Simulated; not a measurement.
# CrS2Li, B3LYP: a self-consistent calculation at fixed positions

Program: an electronic-structure code (development build), plane waves with its own PAW datasets. The cell matches entry 4344371 of the Crystallography Open Database, at 0.999 times its volume per atom.

## Input

Lengths are in Å, energies in eV and positions fractional. Keys for the starting density, mixing and convergence are left out.

```yaml
crystal:
  lattice:
    - [3.45507533, 0.0, 0.0]
    - [-1.72753767, 2.99217921, 0.0]
    - [0.0, 0.0, 6.01838932]
  atoms:
    - { symbol: Cr, position: [0.0, 0.0, 0.0], spin: 3.0 }
    - { symbol: S, position: [0.3333, 0.6667, 0.2247], spin: 0.0 }
    - { symbol: S, position: [0.6667, 0.3333, 0.7753], spin: 0.0 }
    - { symbol: Li, position: [0.0, 0.0, 0.5], spin: 0.0 }
kpoints:
  mp_grid: { grid: [4, 4, 2], shift: [0, 0, 0] }
magnetization:
  spin_polarized: true
scf:
  occupations: { method: fermi_dirac, width: 0.0711 }
hamiltonian:
  pseudopotentials: { kind: paw }
  xc: b3lyp
basis:
  ecutwfc: 420
```

## Result

The hybrid ran on the mesh above. Its free energy and density were then corrected to a 6×6×3 mesh, by adding the change that a BLYP run showed between the two meshes.

- Free energy: -5407.1090 eV per cell, -1351.7773 eV per atom (its zero depends on the PAW datasets)
- Valence electrons: 29
- k-points at the start of the run: 14
- Spin: collinear
- Total spin moment of the cell: about 3.0 μB

Electrons near each atom are the smooth valence density's integral over a sphere (radii in Å: Cr 1.40, S 1.32, Li 1.40). The spheres may overlap, only waves up to 11 Å⁻¹ are summed, and the values aren't ionic charges. The spin moments are the program's own, from other spheres that don't overlap.

| Atom | Electrons | Spin moment, μB |
|---|---|---|
| Cr 1 | 13.40 | 2.79 |
| S 2 | 5.52 | -0.05 |
| S 3 | 5.52 | -0.05 |
| Li 4 | 2.74 | 0.00 |

Long-wave Fourier components of the smooth valence density, as its integral over the cell times exp(-iG·r), in electrons:

| h k l | d, Å | Re | Im |
|---|---|---|---|
| 0 0 1 | 6.018 | 11.4 | 0.00 |
| 0 0 2 | 3.009 | 6.05 | 0.00 |
| 1 -1 0 | 2.992 | 8.48 | 0.00 |
| 0 1 0 | 2.992 | 8.49 | 0.00 |
| 1 0 0 | 2.992 | 8.49 | 0.00 |
| 1 -1 1 | 2.679 | 10.3 | 0.00 |
| 1 -1 -1 | 2.679 | 2.85 | 0.00 |
| 0 1 1 | 2.679 | 10.3 | 0.00 |
| 0 1 -1 | 2.679 | 2.85 | 0.00 |
| 1 0 1 | 2.679 | 2.85 | 0.00 |
| 1 0 -1 | 2.679 | 10.3 | 0.00 |
| 1 -1 2 | 2.122 | 10.1 | 0.00 |
| 1 -1 -2 | 2.122 | 8.96 | 0.00 |
| 0 1 2 | 2.122 | 10.2 | 0.00 |

This state isn't known to be the ground state. A hybrid can settle in a wrong state on a partly filled d or f shell, so these values are doubtful.
